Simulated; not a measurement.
# Sr4Cd6Ag2, r2SCAN: a self-consistent calculation at fixed positions

Program: an electronic-structure code (development build), plane waves with its own PAW datasets. The cell is a known structure type with other elements put in, then strained and with its atoms displaced. It was generated, and needn't be a real material.

## Input

Lengths are in Å, energies in eV and positions fractional. Keys for the starting density, mixing and convergence are left out.

```yaml
crystal:
  lattice:
    - [-4.427842, 7.776148, 0.013587]
    - [4.38844, -0.014603, 4.642583]
    - [4.396562, 7.758075, -0.032116]
  atoms:
    - { symbol: Sr, position: [0.23768, 0.504964, 0.763985] }
    - { symbol: Sr, position: [0.749199, 0.481493, 0.258917] }
    - { symbol: Sr, position: [0.25916, 0.460672, 0.281005] }
    - { symbol: Sr, position: [0.756138, 0.510409, 0.753788] }
    - { symbol: Cd, position: [0.815535, 0.993979, 0.339821] }
    - { symbol: Cd, position: [0.156692, 0.973297, 0.706917] }
    - { symbol: Cd, position: [0.641631, 0.01108, 0.187302] }
    - { symbol: Cd, position: [0.297355, 0.980175, 0.863012] }
    - { symbol: Cd, position: [0.163986, 0.998169, 0.152981] }
    - { symbol: Cd, position: [0.848127, 0.00465, 0.81233] }
    - { symbol: Ag, position: [0.691546, 0.02104, 0.650891] }
    - { symbol: Ag, position: [0.298726, 0.96927, 0.392161] }
kpoints:
  mp_grid: { grid: [3, 4, 3], shift: [0.0, 0.5, 0.5] }
magnetization:
  spin_polarized: false
scf:
  occupations: { method: fermi_dirac }
  lower_state_search: "off"
hamiltonian:
  pseudopotentials: { kind: paw }
  xc: r2scan
basis:
  ecutwfc: 500
```

## Result

- Free energy: -79037.1574 eV per cell, -6586.4298 eV per atom (its zero depends on the PAW datasets)
- Energy extrapolated to zero smearing: -79037.0157 eV per cell
- Valence electrons: 198
- k-points at the start of the run: 18
- Spin: not polarised

Electrons near each atom are the smooth valence density's integral over a sphere (radii in Å: Sr 1.40, Cd 1.40, Ag 1.40). The spheres may overlap, only waves up to 11 Å⁻¹ are summed, and the values aren't ionic charges.

| Atom | Electrons |
|---|---|
| Sr 1 | 8.02 |
| Sr 2 | 8.03 |
| Sr 3 | 8.00 |
| Sr 4 | 8.00 |
| Cd 5 | 19.01 |
| Cd 6 | 19.25 |
| Cd 7 | 18.99 |
| Cd 8 | 19.23 |
| Cd 9 | 19.05 |
| Cd 10 | 19.01 |
| Ag 11 | 18.25 |
| Ag 12 | 18.31 |

Long-wave Fourier components of the smooth valence density, as its integral over the cell times exp(-iG·r), in electrons:

| h k l | d, Å | Re | Im |
|---|---|---|---|
| 1 0 1 | 7.767 | 8.07 | 1.88 |
| 1 0 0 | 5.955 | 9.31 | -2.76 |
| 0 0 1 | 5.950 | -3.00 | 4.34 |
| 1 -1 0 | 5.910 | -1.04 | -4.37 |
| 0 1 1 | 5.891 | -4.74 | 2.51 |
| 0 1 0 | 4.665 | 104 | 3.19 |
| 1 -1 -1 | 4.412 | -1.47 | -13.9 |
| 2 0 1 | 4.039 | 0.45 | -9.70 |
| 1 0 2 | 4.034 | 0.19 | -10.7 |
| 2 -1 1 | 4.029 | -6.56 | -12.0 |
| 1 1 2 | 4.011 | -2.80 | -11.3 |
| 1 -1 1 | 4.003 | 8.48 | -5.29 |
| 1 1 1 | 3.995 | 3.83 | 1.39 |
| 2 0 2 | 3.884 | -34.0 | -3.28 |

This state isn't known to be the ground state.
